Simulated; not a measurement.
# Ge4Se8Na3, PBE: a self-consistent calculation at fixed positions

Program: an electronic-structure code (development build), plane waves with its own PAW datasets. The cell is a crystal's, with a point defect. It was generated, and needn't be a real material.

## Input

Lengths are in Å, energies in eV and positions fractional. Keys for the starting density, mixing and convergence are left out.

```yaml
crystal:
  lattice:
    - [7.064039, -0.146315, -0.025873]
    - [-0.17526, 8.20533, -0.076981]
    - [-1.808825, -0.022673, 6.243113]
  atoms:
    - { symbol: Ge, position: [0.200449, 0.631274, 0.006829] }
    - { symbol: Ge, position: [0.779184, 0.156889, 0.483522] }
    - { symbol: Ge, position: [0.784089, 0.362384, 0.008222] }
    - { symbol: Ge, position: [0.197357, 0.833684, 0.506019] }
    - { symbol: Se, position: [0.41434, 0.848132, 0.243255] }
    - { symbol: Se, position: [0.561996, 0.330165, 0.227381] }
    - { symbol: Se, position: [0.571951, 0.160531, 0.735429] }
    - { symbol: Se, position: [0.399795, 0.651606, 0.741554] }
    - { symbol: Na, position: [0.282225, 0.352975, 0.481017] }
    - { symbol: Na, position: [0.714615, 0.84912, 0.012151] }
    - { symbol: Na, position: [0.686088, 0.665514, 0.512684] }
    - { symbol: Se, position: [0.966243, 0.58329, 0.210574] }
    - { symbol: Se, position: [0.011993, 0.066234, 0.294599] }
    - { symbol: Se, position: [0.003782, 0.44851, 0.748639] }
    - { symbol: Se, position: [0.955561, 0.92024, 0.686679] }
kpoints:
  mp_grid: { grid: [3, 3, 3], shift: [0.5, 0.0, 0.5] }
magnetization:
  spin_polarized: false
scf:
  occupations: { method: fermi_dirac }
  lower_state_search: "off"
hamiltonian:
  pseudopotentials: { kind: paw }
  xc: pbe
total_charge: 1
basis:
  ecutwfc: 420
```

## Result

- Free energy: -65401.9317 eV per cell, -4360.1288 eV per atom (its zero depends on the PAW datasets)
- Energy extrapolated to zero smearing: -65401.8339 eV per cell
- Valence electrons: 210
- k-points at the start of the run: 14
- Spin: not polarised

Electrons near each atom are the smooth valence density's integral over a sphere (radii in Å: Ge 1.40, Se 1.40, Na 1.40). The spheres may overlap, only waves up to 11 Å⁻¹ are summed, and the values aren't ionic charges.

| Atom | Electrons |
|---|---|
| Ge 1 | 12.93 |
| Ge 2 | 12.86 |
| Ge 3 | 12.87 |
| Ge 4 | 12.86 |
| Se 5 | 14.95 |
| Se 6 | 15.00 |
| Se 7 | 14.94 |
| Se 8 | 15.09 |
| Na 9 | 8.27 |
| Na 10 | 8.26 |
| Na 11 | 8.33 |
| Se 12 | 15.12 |
| Se 13 | 14.97 |
| Se 14 | 15.01 |
| Se 15 | 15.01 |

Long-wave Fourier components of the smooth valence density, as its integral over the cell times exp(-iG·r), in electrons:

| h k l | d, Å | Re | Im |
|---|---|---|---|
| 0 1 0 | 8.199 | -7.57 | 9.96 |
| 1 0 0 | 6.772 | 12.9 | 9.82 |
| 0 0 1 | 6.236 | -13.6 | -2.91 |
| 1 0 -1 | 5.411 | -3.07 | 7.35 |
| 1 -1 0 | 5.343 | -37.7 | 2.26 |
| 1 1 0 | 5.108 | 35.5 | 13.4 |
| 0 1 -1 | 5.010 | -23.7 | 9.21 |
| 0 1 1 | 4.918 | -29.4 | 0.61 |
| 1 -1 -1 | 4.558 | -5.91 | 2.31 |
| 1 1 -1 | 4.475 | 3.17 | 2.31 |
| 0 2 0 | 4.099 | -9.23 | 4.16 |
| 1 0 1 | 4.053 | -3.20 | 7.69 |
| 1 -1 1 | 3.692 | -39.3 | -2.92 |
| 1 -2 0 | 3.580 | 43.8 | 0.95 |

This state isn't known to be the ground state.
